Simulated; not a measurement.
# RbCd4Hg3, a composed functional: a self-consistent calculation at fixed positions

Program: an electronic-structure code (development build), plane waves with its own PAW datasets. The cell is a known structure type with other elements put in, at an estimated volume. It was generated, and needn't be a real material.

## Input

Lengths are in Å, energies in eV and positions fractional. Keys for the starting density, mixing and convergence are left out.

```yaml
crystal:
  lattice:
    - [4.627496, 0.0, 0.0]
    - [-2.313748, 4.007532, 0.0]
    - [-2.313748, 1.335844, 12.734434]
  atoms:
    - { symbol: Rb, position: [0.5, 0.5, 0.5] }
    - { symbol: Cd, position: [0.08647, 0.91353, 0.25941] }
    - { symbol: Cd, position: [0.91353, 0.08647, 0.74059] }
    - { symbol: Cd, position: [0.30242, 0.69758, 0.90726] }
    - { symbol: Cd, position: [0.69758, 0.30242, 0.09274] }
    - { symbol: Hg, position: [0.231, 0.769, 0.693] }
    - { symbol: Hg, position: [0.769, 0.231, 0.307] }
    - { symbol: Hg, position: [0.0, 0.0, 0.0] }
kpoints:
  mp_grid: { grid: [5, 5, 2], shift: [0.0, 0.0, 0.0] }
magnetization:
  spin_polarized: false
scf:
  occupations: { method: gaussian, width: 0.0208 }
  lower_state_search: "off"
hamiltonian:
  pseudopotentials: { kind: paw }
  xc: { exchange: b88, correlation: vwn5 }
basis:
  ecutwfc: 420
```

## Result

- Free energy: -78489.2272 eV per cell, -9811.1534 eV per atom (its zero depends on the PAW datasets)
- Energy extrapolated to zero smearing: -78489.2265 eV per cell
- Valence electrons: 149
- k-points at the start of the run: 18
- Spin: not polarised

Electrons near each atom are the smooth valence density's integral over a sphere (radii in Å: Rb 1.40, Cd 1.40, Hg 1.40). The spheres may overlap, only waves up to 11 Å⁻¹ are summed, and the values aren't ionic charges.

| Atom | Electrons |
|---|---|
| Rb 1 | 7.48 |
| Cd 2 | 18.81 |
| Cd 3 | 18.81 |
| Cd 4 | 18.76 |
| Cd 5 | 18.76 |
| Hg 6 | 18.74 |
| Hg 7 | 18.74 |
| Hg 8 | 18.67 |

Long-wave Fourier components of the smooth valence density, as its integral over the cell times exp(-iG·r), in electrons:

| h k l | d, Å | Re | Im |
|---|---|---|---|
| 0 0 1 | 12.734 | 27.6 | 0.00 |
| 0 0 2 | 6.367 | -23.6 | 0.00 |
| 0 0 3 | 4.245 | 37.4 | 0.00 |
| 0 1 0 | 3.986 | 29.9 | 0.00 |
| 1 0 0 | 3.986 | 29.9 | 0.00 |
| 1 -1 -1 | 3.986 | 29.9 | 0.00 |
| 0 1 1 | 3.922 | -18.8 | 0.00 |
| 1 0 -1 | 3.922 | -18.8 | 0.00 |
| 1 -1 0 | 3.922 | -18.8 | 0.00 |
| 0 1 -1 | 3.695 | 35.9 | 0.00 |
| 1 0 1 | 3.695 | 35.9 | 0.00 |
| 1 -1 -2 | 3.695 | 35.9 | 0.00 |
| 0 1 2 | 3.549 | -31.7 | 0.00 |
| 1 0 -2 | 3.549 | -31.7 | 0.00 |

This state isn't known to be the ground state.
